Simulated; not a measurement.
# Pd4Si4Pr2B, r2SCAN: a self-consistent calculation at fixed positions

Program: an electronic-structure code (development build), plane waves with its own PAW datasets. The cell is a crystal's, with a point defect. It was generated, and needn't be a real material.

## Input

Lengths are in Å, energies in eV and positions fractional. Keys for the starting density, mixing and convergence are left out.

```yaml
crystal:
  lattice:
    - [-2.242798, 6.484695, 5.064474]
    - [4.265538, 0.041703, -0.147445]
    - [2.326204, 2.151006, -5.015315]
  atoms:
    - { symbol: Pd, position: [0.37148, 0.243486, 0.872155] }
    - { symbol: Pd, position: [0.877417, 0.260806, 0.373973] }
    - { symbol: Pd, position: [0.115524, 0.72715, 0.622624] }
    - { symbol: Pd, position: [0.622651, 0.746594, 0.128044] }
    - { symbol: Si, position: [0.178833, 0.390118, 0.433111] }
    - { symbol: Si, position: [0.695552, 0.386537, 0.940297] }
    - { symbol: Si, position: [0.311271, 0.618072, 0.051501] }
    - { symbol: Si, position: [0.810305, 0.643445, 0.555616] }
    - { symbol: Pr, position: [0.991208, 0.984969, 0.013237] }
    - { symbol: Pr, position: [0.491011, 0.996652, 0.48757] }
    - { symbol: B, position: [0.37716, 0.658471, 0.832208] }
kpoints:
  mp_grid: { grid: [3, 5, 4], shift: [0.0, 0.5, 0.0] }
magnetization:
  spin_polarized: false
scf:
  occupations: { method: fermi_dirac }
  lower_state_search: standard
hamiltonian:
  pseudopotentials: { kind: paw }
  xc: r2scan
basis:
  ecutwfc: 500
```

## Result

- Free energy: -44552.4913 eV per cell, -4050.2265 eV per atom (its zero depends on the PAW datasets)
- Energy extrapolated to zero smearing: -44552.1852 eV per cell
- Valence electrons: 117
- k-points at the start of the run: 31
- Spin: not polarised

Electrons near each atom are the smooth valence density's integral over a sphere (radii in Å: Pd 1.40, Si 1.40, Pr 1.40, B 1.15). The spheres may overlap, only waves up to 11 Å⁻¹ are summed, and the values aren't ionic charges.

| Atom | Electrons |
|---|---|
| Pd 1 | 18.06 |
| Pd 2 | 17.62 |
| Pd 3 | 17.67 |
| Pd 4 | 17.61 |
| Si 5 | 3.57 |
| Si 6 | 3.52 |
| Si 7 | 4.49 |
| Si 8 | 3.63 |
| Pr 9 | 10.37 |
| Pr 10 | 10.50 |
| B 11 | 4.50 |

Long-wave Fourier components of the smooth valence density, as its integral over the cell times exp(-iG·r), in electrons:

| h k l | d, Å | Re | Im |
|---|---|---|---|
| 1 0 0 | 7.949 | -0.67 | -1.61 |
| 0 0 1 | 5.209 | 0.67 | 0.24 |
| 1 0 -1 | 4.945 | -44.8 | 0.85 |
| 1 -1 -1 | 4.013 | 13.1 | 1.18 |
| 2 0 0 | 3.975 | 11.7 | 3.84 |
| 1 0 1 | 3.938 | 9.94 | -1.39 |
| 0 1 1 | 3.819 | 0.41 | -1.08 |
| 0 1 0 | 3.815 | 5.81 | 2.87 |
| 1 -1 0 | 3.675 | -1.78 | 1.70 |
| 2 0 -1 | 3.613 | 0.35 | 2.29 |
| 2 -1 -1 | 3.385 | 0.88 | -2.01 |
| 1 1 0 | 3.244 | -1.40 | 0.10 |
| 1 1 1 | 3.062 | -30.2 | -0.44 |
| 2 -1 0 | 3.001 | -30.2 | -0.28 |

This state isn't known to be the ground state.
